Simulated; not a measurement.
# V2O2, r2SCAN: a self-consistent calculation at fixed positions

Program: an electronic-structure code (development build), plane waves with its own PAW datasets. The cell is a known structure type with other elements put in, at an estimated volume. It was generated, and needn't be a real material.

## Input

Lengths are in Å, energies in eV and positions fractional. Keys for the starting density, mixing and convergence are left out.

```yaml
crystal:
  lattice:
    - [2.218595, 2.218595, 0.0]
    - [-2.218595, 2.218595, 0.0]
    - [0.0, 0.0, 4.43719001]
  atoms:
    - { symbol: V, position: [0.0, 0.0, 0.0], spin: 3.0 }
    - { symbol: V, position: [0.5, 0.5, 0.5], spin: 3.0 }
    - { symbol: O, position: [0.0, 0.0, 0.5] }
    - { symbol: O, position: [0.5, 0.5, 0.0] }
kpoints:
  mp_grid: { grid: [6, 6, 4], shift: [0.0, 0.0, 0.5] }
magnetization:
  spin_polarized: true
scf:
  occupations: { method: fermi_dirac }
hamiltonian:
  pseudopotentials: { kind: paw }
  xc: r2scan
basis:
  ecutwfc: 500
```

## Result

- Free energy: -6974.6562 eV per cell, -1743.6641 eV per atom (its zero depends on the PAW datasets)
- Energy extrapolated to zero smearing: -6974.6557 eV per cell
- Valence electrons: 38
- k-points at the start of the run: 72 (the crystal's symmetry wasn't imposed)
- Spin: collinear
- Total spin moment of the cell: about 0.0 μB

Electrons near each atom are the smooth valence density's integral over a sphere (radii in Å: V 1.40, O 0.95). The spheres may overlap, only waves up to 11 Å⁻¹ are summed, and the values aren't ionic charges. The spin moments are the program's own, from other spheres that don't overlap.

| Atom | Electrons | Spin moment, μB |
|---|---|---|
| V 1 | 12.13 | -2.23 |
| V 2 | 12.13 | 2.23 |
| O 3 | 5.73 | 0.03 |
| O 4 | 5.73 | -0.03 |

Long-wave Fourier components of the smooth valence density, as its integral over the cell times exp(-iG·r), in electrons:

| h k l | d, Å | Re | Im |
|---|---|---|---|
| 1 0 1 | 2.562 | 6.90 | 0.00 |
| 1 0 -1 | 2.562 | 6.90 | 0.00 |
| 0 1 1 | 2.562 | 6.90 | 0.00 |
| 0 1 -1 | 2.562 | 6.90 | 0.00 |
| 0 0 2 | 2.219 | 19.9 | 0.00 |
| 1 -1 0 | 2.219 | 20.0 | 0.00 |
| 1 1 0 | 2.219 | 20.0 | 0.00 |
| 1 1 2 | 1.569 | 12.2 | 0.00 |
| 1 1 -2 | 1.569 | 12.2 | 0.00 |
| 1 -1 2 | 1.569 | 12.2 | 0.00 |
| 1 -1 -2 | 1.569 | 12.2 | 0.00 |
| 2 0 0 | 1.569 | 12.2 | 0.00 |
| 0 2 0 | 1.569 | 12.2 | 0.00 |
| 0 1 3 | 1.338 | 3.31 | 0.00 |

This state isn't known to be the ground state.
